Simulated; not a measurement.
# S2Ag2Eu4, PBE +U: a self-consistent calculation at fixed positions

Program: an electronic-structure code (development build), plane waves with its own PAW datasets. The cell is a known structure type with other elements put in, at an estimated volume. It was generated, and needn't be a real material.

## Input

Lengths are in Å, energies in eV and positions fractional. Keys for the starting density, mixing and convergence are left out.

```yaml
crystal:
  lattice:
    - [4.98199861, 3.95351771, 0.0]
    - [4.98199861, -3.95351771, 0.0]
    - [0.0, 0.0, -5.97273694]
  atoms:
    - { symbol: S, position: [0.2302, 0.7698, 0.75] }
    - { symbol: S, position: [0.7698, 0.2302, 0.25] }
    - { symbol: Ag, position: [0.496, 0.496, 0.0] }
    - { symbol: Ag, position: [0.504, 0.504, 0.5] }
    - { symbol: Eu, position: [0.678, 0.976, 0.737] }
    - { symbol: Eu, position: [0.322, 0.024, 0.237] }
    - { symbol: Eu, position: [0.976, 0.678, 0.263] }
    - { symbol: Eu, position: [0.024, 0.322, 0.763] }
kpoints:
  mp_grid: { grid: [3, 3, 3], shift: [0.5, 0.5, 0.5] }
magnetization:
  spin_polarized: true
scf:
  occupations: { method: fermi_dirac }
hamiltonian:
  pseudopotentials: { kind: paw }
  xc: pbe
  hubbard: { projectors: atomic, sites: [{ species: Eu, l: f, u_eff: 2.45 }] }
basis:
  ecutwfc: 420
```

## Result

- Free energy: -52054.6905 eV per cell, -6506.8363 eV per atom (its zero depends on the PAW datasets)
- Energy extrapolated to zero smearing: -52054.5854 eV per cell
- Valence electrons: 118
- k-points at the start of the run: 8
- Spin: collinear
- Total spin moment of the cell: about 30.3 μB

Electrons near each atom are the smooth valence density's integral over a sphere (radii in Å: S 1.32, Ag 1.40, Eu 1.40). The spheres may overlap, only waves up to 11 Å⁻¹ are summed, and the values aren't ionic charges. The spin moments are the program's own, from other spheres that don't overlap.

| Atom | Electrons | Spin moment, μB |
|---|---|---|
| S 1 | 5.19 | -0.03 |
| S 2 | 5.19 | -0.03 |
| Ag 3 | 18.00 | 0.02 |
| Ag 4 | 18.00 | 0.02 |
| Eu 5 | 14.81 | 7.11 |
| Eu 6 | 14.81 | 7.11 |
| Eu 7 | 14.81 | 7.11 |
| Eu 8 | 14.81 | 7.11 |

Long-wave Fourier components of the smooth valence density, as its integral over the cell times exp(-iG·r), in electrons:

| h k l | d, Å | Re | Im |
|---|---|---|---|
| 0 1 0 | 6.194 | -17.2 | 0.00 |
| 1 0 0 | 6.194 | -17.2 | 0.00 |
| 1 1 0 | 4.982 | 11.1 | 0.00 |
| 0 1 1 | 4.299 | 10.5 | -2.93 |
| 0 1 -1 | 4.299 | -10.5 | -2.93 |
| 1 0 1 | 4.299 | -10.5 | -2.93 |
| 1 0 -1 | 4.299 | 10.5 | -2.93 |
| 1 -1 0 | 3.954 | 8.48 | 0.00 |
| 1 1 1 | 3.826 | 0.00 | -1.65 |
| 1 1 -1 | 3.826 | 0.00 | -1.65 |
| 1 -1 1 | 3.297 | -38.2 | 0.00 |
| 1 -1 -1 | 3.297 | 38.2 | 0.00 |
| 0 2 0 | 3.097 | 27.0 | 0.00 |
| 2 0 0 | 3.097 | 27.0 | 0.00 |

This state isn't known to be the ground state.
